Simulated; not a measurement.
# SC, r2SCAN: a self-consistent calculation at fixed positions

Program: an electronic-structure code (development build), plane waves with its own PAW datasets. The system is an isolated atom, molecule or cluster in a periodic box.

## Input

Lengths are in Å, energies in eV and positions fractional. Keys for the starting density, mixing and convergence are left out.

```yaml
crystal:
  lattice:
    - [9.038844, 0.0, 0.0]
    - [0.0, 9.251528, 0.0]
    - [0.0, 0.0, 8.481343]
  atoms:
    - { symbol: S, position: [0.44890856, 0.436170217, 0.530668255] }
    - { symbol: C, position: [0.55109144, 0.563829783, 0.469331745], spin: 2.0 }
kpoints:
  mp_grid: { grid: [1, 1, 1], shift: [0.0, 0.0, 0.0] }
magnetization:
  spin_polarized: true
scf:
  occupations: { method: fermi_dirac }
hamiltonian:
  pseudopotentials: { kind: paw }
  xc: r2scan
basis:
  ecutwfc: 500
```

## Result

- Free energy: -1154.1880 eV per cell, -577.0940 eV per atom (its zero depends on the PAW datasets)
- Energy extrapolated to zero smearing: -1154.1880 eV per cell
- Valence electrons: 10
- k-points at the start of the run: 1
- Spin: collinear, with every site's spin moment under 0.01 μB

Electrons near each atom are the smooth valence density's integral over a sphere (radii in Å: S 1.32, C 1.06). The spheres may overlap, only waves up to 11 Å⁻¹ are summed, and the values aren't ionic charges.

| Atom | Electrons |
|---|---|
| S 1 | 5.58 |
| C 2 | 3.57 |

Long-wave Fourier components of the smooth valence density, as its integral over the cell times exp(-iG·r), in electrons:

| h k l | d, Å | Re | Im |
|---|---|---|---|
| 0 1 0 | 9.252 | -8.46 | -0.52 |
| 1 0 0 | 9.039 | -8.69 | -0.41 |
| 0 0 1 | 8.481 | -8.89 | 0.24 |
| 1 1 0 | 6.465 | 6.30 | 0.80 |
| 1 -1 0 | 6.465 | 8.44 | -0.09 |
| 0 1 1 | 6.252 | 8.18 | 0.22 |
| 0 1 -1 | 6.252 | 6.90 | 0.64 |
| 1 0 1 | 6.185 | 8.26 | 0.14 |
| 1 0 -1 | 6.185 | 7.23 | 0.55 |
| 1 1 1 | 5.142 | -6.61 | -0.48 |
| 1 1 -1 | 5.142 | -4.64 | -0.84 |
| 1 -1 1 | 5.142 | -7.40 | 0.24 |
| 1 -1 -1 | 5.142 | -7.65 | -0.10 |
| 0 2 0 | 4.626 | 4.99 | 0.64 |

This state isn't known to be the ground state.
